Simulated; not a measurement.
# AgBiSe2, PBE: a self-consistent calculation at fixed positions

Program: an electronic-structure code (development build), plane waves with its own PAW datasets. The cell matches entry 9011022 of the Crystallography Open Database, at 0.979 times its volume per atom.

## Input

Lengths are in Å, energies in eV and positions fractional. Keys for the starting density, mixing and convergence are left out.

```yaml
crystal:
  lattice:
    - [1.226301, -3.949316, 0.0]
    - [0.0, 2.165039, -3.523285]
    - [5.746294, 3.949316, 0.0]
  atoms:
    - { symbol: Ag, position: [0.0, 0.0, 0.0] }
    - { symbol: Bi, position: [0.5, 0.5, 0.5] }
    - { symbol: Se, position: [0.26, 0.74, 0.78] }
    - { symbol: Se, position: [0.74, 0.26, 0.22] }
kpoints:
  mp_grid: { grid: [5, 5, 3], shift: [0.0, 0.0, 0.0] }
magnetization:
  spin_polarized: false
scf:
  occupations: { method: fermi_dirac }
  lower_state_search: "off"
hamiltonian:
  pseudopotentials: { kind: paw }
  xc: pbe
basis:
  ecutwfc: 420
```

## Result

- Free energy: -30926.1836 eV per cell, -7731.5459 eV per atom (its zero depends on the PAW datasets)
- Energy extrapolated to zero smearing: -30926.1776 eV per cell
- Valence electrons: 66
- k-points at the start of the run: 24
- Spin: not polarised

Electrons near each atom are the smooth valence density's integral over a sphere (radii in Å: Ag 1.40, Bi 1.40, Se 1.40). The spheres may overlap, only waves up to 11 Å⁻¹ are summed, and the values aren't ionic charges.

| Atom | Electrons |
|---|---|
| Ag 1 | 17.99 |
| Bi 2 | 12.62 |
| Se 3 | 14.97 |
| Se 4 | 14.97 |

Long-wave Fourier components of the smooth valence density, as its integral over the cell times exp(-iG·r), in electrons:

| h k l | d, Å | Re | Im |
|---|---|---|---|
| 0 0 1 | 6.551 | 10.0 | 0.00 |
| 1 0 0 | 3.523 | 3.39 | 0.00 |
| 0 1 0 | 3.523 | 3.39 | 0.00 |
| 1 -1 -1 | 3.523 | 3.39 | 0.00 |
| 1 0 -1 | 3.365 | -0.76 | 0.00 |
| 1 -1 0 | 3.365 | -0.76 | 0.00 |
| 0 1 1 | 3.365 | -0.76 | 0.00 |
| 0 0 2 | 3.276 | 0.54 | 0.00 |
| 0 1 -1 | 2.894 | 40.4 | 0.00 |
| 1 0 1 | 2.894 | 40.4 | 0.00 |
| 1 -1 -2 | 2.894 | 40.4 | 0.00 |
| 1 0 -2 | 2.647 | -1.45 | 0.00 |
| 0 1 2 | 2.647 | -1.45 | 0.00 |
| 1 -1 1 | 2.647 | -1.45 | 0.00 |

This state isn't known to be the ground state.
